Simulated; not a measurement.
# V2O4Ca2, r2SCAN +U: a self-consistent calculation at fixed positions

Program: an electronic-structure code (development build), plane waves with its own PAW datasets. The cell is a known structure type with other elements put in, then strained and with its atoms displaced. It was generated, and needn't be a real material.

## Input

Lengths are in Å, energies in eV and positions fractional. Keys for the starting density, mixing and convergence are left out.

```yaml
crystal:
  lattice:
    - [2.920807, -0.008363, -0.014066]
    - [-1.467646, 2.58628, 0.013793]
    - [-0.05544, 0.030767, 11.631083]
  atoms:
    - { symbol: V, position: [0.682489, 0.338566, 0.24741] }
    - { symbol: V, position: [0.329399, 0.653492, 0.752599] }
    - { symbol: O, position: [0.362071, 0.684226, 0.142349] }
    - { symbol: O, position: [0.669474, 0.3186, 0.641657] }
    - { symbol: O, position: [0.325282, 0.667607, 0.359143] }
    - { symbol: O, position: [0.675256, 0.327965, 0.853712] }
    - { symbol: Ca, position: [0.001671, 0.011116, 0.000608] }
    - { symbol: Ca, position: [0.000454, 0.003507, 0.501187] }
kpoints:
  mp_grid: { grid: [7, 7, 2], shift: [0.0, 0.0, 0.5] }
magnetization:
  spin_polarized: true
scf:
  occupations: { method: fermi_dirac, width: 0.0656 }
hamiltonian:
  pseudopotentials: { kind: paw }
  xc: r2scan
  hubbard:
    projectors: all-electron-ortho-atomic
    sites: [{ species: V, l: d, u_eff: 6.51 }]
basis:
  ecutwfc: 500
```

## Result

- Free energy: -11753.7371 eV per cell, -1469.2171 eV per atom (its zero depends on the PAW datasets)
- Energy extrapolated to zero smearing: -11753.7370 eV per cell
- Valence electrons: 70
- k-points at the start of the run: 49
- Spin: collinear
- Total spin moment of the cell: about 0.0 μB

Electrons near each atom are the smooth valence density's integral over a sphere (radii in Å: V 1.40, O 0.95, Ca 1.40). The spheres may overlap, only waves up to 11 Å⁻¹ are summed, and the values aren't ionic charges. The spin moments are the program's own, from other spheres that don't overlap.

| Atom | Electrons | Spin moment, μB |
|---|---|---|
| V 1 | 12.46 | -2.24 |
| V 2 | 12.54 | 2.21 |
| O 3 | 5.83 | -0.01 |
| O 4 | 5.82 | 0.02 |
| O 5 | 5.81 | -0.02 |
| O 6 | 5.83 | 0.01 |
| Ca 7 | 8.79 | 0.00 |
| Ca 8 | 8.82 | 0.00 |

Long-wave Fourier components of the smooth valence density, as its integral over the cell times exp(-iG·r), in electrons:

| h k l | d, Å | Re | Im |
|---|---|---|---|
| 0 0 1 | 11.631 | 0.21 | 0.15 |
| 0 0 2 | 5.815 | -11.2 | -0.23 |
| 0 0 3 | 3.877 | -1.25 | -0.35 |
| 0 0 4 | 2.908 | 11.0 | -0.57 |
| 0 1 0 | 2.582 | -5.67 | -0.68 |
| 1 -1 0 | 2.548 | -6.43 | 1.30 |
| 1 0 0 | 2.536 | -5.09 | 0.64 |
| 0 1 1 | 2.523 | -1.00 | -0.30 |
| 0 1 -1 | 2.518 | 1.05 | 0.31 |
| 1 -1 -1 | 2.495 | 2.36 | 0.18 |
| 1 -1 1 | 2.484 | -1.82 | 0.57 |
| 1 0 -1 | 2.481 | -2.83 | 0.26 |
| 1 0 1 | 2.475 | 1.94 | 0.28 |
| 0 1 2 | 2.365 | 17.7 | -0.67 |

This state isn't known to be the ground state.
